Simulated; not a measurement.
# Se6CrK2, PBE: a self-consistent calculation at fixed positions

Program: an electronic-structure code (development build), plane waves with its own PAW datasets. The cell is a known structure type with other elements put in, at an estimated volume. It was generated, and needn't be a real material.

## Input

Lengths are in Å, energies in eV and positions fractional. Keys for the starting density, mixing and convergence are left out.

```yaml
crystal:
  lattice:
    - [0.0, 5.165917, 5.165917]
    - [5.165917, 0.0, 5.165917]
    - [5.165917, 5.165917, 0.0]
  atoms:
    - { symbol: Se, position: [0.808, 0.192, 0.192] }
    - { symbol: Se, position: [0.192, 0.808, 0.192] }
    - { symbol: Se, position: [0.192, 0.808, 0.808] }
    - { symbol: Se, position: [0.808, 0.192, 0.808] }
    - { symbol: Se, position: [0.192, 0.192, 0.808] }
    - { symbol: Se, position: [0.808, 0.808, 0.192] }
    - { symbol: Cr, position: [0.0, 0.0, 0.0] }
    - { symbol: K, position: [0.25, 0.25, 0.25] }
    - { symbol: K, position: [0.75, 0.75, 0.75] }
kpoints:
  mp_grid: { grid: [3, 3, 3], shift: [0.0, 0.0, 0.0] }
magnetization:
  spin_polarized: false
scf:
  occupations: { method: fermi_dirac }
  lower_state_search: "off"
hamiltonian:
  pseudopotentials: { kind: paw }
  xc: pbe
basis:
  ecutwfc: 420
```

## Result

- Free energy: -39259.3134 eV per cell, -4362.1459 eV per atom (its zero depends on the PAW datasets)
- Energy extrapolated to zero smearing: -39259.0854 eV per cell
- Valence electrons: 128
- k-points at the start of the run: 4
- Spin: not polarised

Electrons near each atom are the smooth valence density's integral over a sphere (radii in Å: Se 1.40, Cr 1.40, K 1.40). The spheres may overlap, only waves up to 11 Å⁻¹ are summed, and the values aren't ionic charges.

| Atom | Electrons |
|---|---|
| Se 1 | 15.35 |
| Se 2 | 15.35 |
| Se 3 | 15.35 |
| Se 4 | 15.35 |
| Se 5 | 15.35 |
| Se 6 | 15.35 |
| Cr 7 | 17.28 |
| K 8 | 7.83 |
| K 9 | 7.83 |

Long-wave Fourier components of the smooth valence density, as its integral over the cell times exp(-iG·r), in electrons:

| h k l | d, Å | Re | Im |
|---|---|---|---|
| 0 0 1 | 5.965 | 43.0 | 0.00 |
| 0 1 0 | 5.965 | 43.0 | 0.00 |
| 1 0 0 | 5.965 | 43.0 | 0.00 |
| 1 1 1 | 5.965 | 43.0 | 0.00 |
| 0 1 1 | 5.166 | 32.8 | 0.00 |
| 1 0 1 | 5.166 | 32.8 | 0.00 |
| 1 1 0 | 5.166 | 32.8 | 0.00 |
| 0 1 -1 | 3.653 | 10.4 | 0.00 |
| 1 0 -1 | 3.653 | 10.4 | 0.00 |
| 1 1 2 | 3.653 | 10.4 | 0.00 |
| 1 -1 0 | 3.653 | 10.4 | 0.00 |
| 1 2 1 | 3.653 | 10.4 | 0.00 |
| 2 1 1 | 3.653 | 10.4 | 0.00 |
| 0 1 2 | 3.115 | 5.93 | 0.00 |

This state isn't known to be the ground state.
